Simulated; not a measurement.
# Hg4Br4S4Cu4, PBE: a self-consistent calculation at fixed positions

Program: an electronic-structure code (development build), plane waves with its own PAW datasets. The cell matches entry 1535021 of the Crystallography Open Database, at 1.023 times its volume per atom.

## Input

Lengths are in Å, energies in eV and positions fractional. Keys for the starting density, mixing and convergence are left out.

```yaml
crystal:
  lattice:
    - [10.085701, 0.0, 0.0]
    - [0.0, 9.254194, 0.0]
    - [0.0, 0.0, 4.169728]
  atoms:
    - { symbol: Hg, position: [0.25, 0.22347, 0.5] }
    - { symbol: Hg, position: [0.75, 0.77653, 0.5] }
    - { symbol: Br, position: [0.25, 0.9779, 0.0] }
    - { symbol: Br, position: [0.75, 0.0221, 0.0] }
    - { symbol: Hg, position: [0.5, 0.5, 0.5] }
    - { symbol: Hg, position: [0.0, 0.5, 0.5] }
    - { symbol: S, position: [0.4852, 0.2428, 0.5] }
    - { symbol: S, position: [0.5148, 0.7572, 0.5] }
    - { symbol: S, position: [0.9852, 0.7572, 0.5] }
    - { symbol: S, position: [0.0148, 0.2428, 0.5] }
    - { symbol: Br, position: [0.25, 0.5371, 0.0] }
    - { symbol: Br, position: [0.75, 0.4629, 0.0] }
    - { symbol: Cu, position: [0.5758, 0.2064, 0.0] }
    - { symbol: Cu, position: [0.4242, 0.7936, 0.0] }
    - { symbol: Cu, position: [0.0758, 0.7936, 0.0] }
    - { symbol: Cu, position: [0.9242, 0.2064, 0.0] }
kpoints:
  mp_grid: { grid: [2, 2, 4], shift: [0.5, 0.0, 0.5] }
magnetization:
  spin_polarized: false
scf:
  occupations: { method: fermi_dirac }
  lower_state_search: "off"
hamiltonian:
  pseudopotentials: { kind: paw }
  xc: pbe
basis:
  ecutwfc: 420
```

## Result

- Free energy: -96499.9291 eV per cell, -6031.2456 eV per atom (its zero depends on the PAW datasets)
- Energy extrapolated to zero smearing: -96499.9285 eV per cell
- Valence electrons: 208
- k-points at the start of the run: 4
- Spin: not polarised

Electrons near each atom are the smooth valence density's integral over a sphere (radii in Å: Hg 1.40, Br 1.40, S 1.32, Cu 1.40). The spheres may overlap, only waves up to 11 Å⁻¹ are summed, and the values aren't ionic charges.

| Atom | Electrons |
|---|---|
| Hg 1 | 18.64 |
| Hg 2 | 18.64 |
| Br 3 | 6.13 |
| Br 4 | 6.13 |
| Hg 5 | 18.58 |
| Hg 6 | 18.58 |
| S 7 | 5.47 |
| S 8 | 5.47 |
| S 9 | 5.47 |
| S 10 | 5.47 |
| Br 11 | 6.01 |
| Br 12 | 6.01 |
| Cu 13 | 18.47 |
| Cu 14 | 18.47 |
| Cu 15 | 18.47 |
| Cu 16 | 18.47 |

Long-wave Fourier components of the smooth valence density, as the integral over the cell of the density times exp(-iG·r), in electrons:

| h k l | d, Å | Re | Im |
|---|---|---|---|
| 0 1 0 | 9.254 | -10.4 | 0.00 |
| 1 1 0 | 6.819 | -1.38 | 0.00 |
| 1 -1 0 | 6.819 | 1.38 | 0.00 |
| 2 0 0 | 5.043 | 36.5 | 0.00 |
| 0 2 0 | 4.627 | -54.2 | 0.00 |
| 2 1 0 | 4.428 | -25.7 | 0.00 |
| 2 -1 0 | 4.428 | -25.7 | 0.00 |
| 1 2 0 | 4.206 | 3.89 | 0.00 |
| 1 -2 0 | 4.206 | -3.89 | 0.00 |
| 0 0 1 | 4.170 | 6.16 | 0.00 |
| 0 1 1 | 3.802 | 41.1 | 0.00 |
| 0 1 -1 | 3.802 | 41.1 | 0.00 |
| 1 1 1 | 3.557 | 59.2 | 0.00 |
| 1 1 -1 | 3.557 | 59.2 | 0.00 |

This state isn't known to be the ground state.
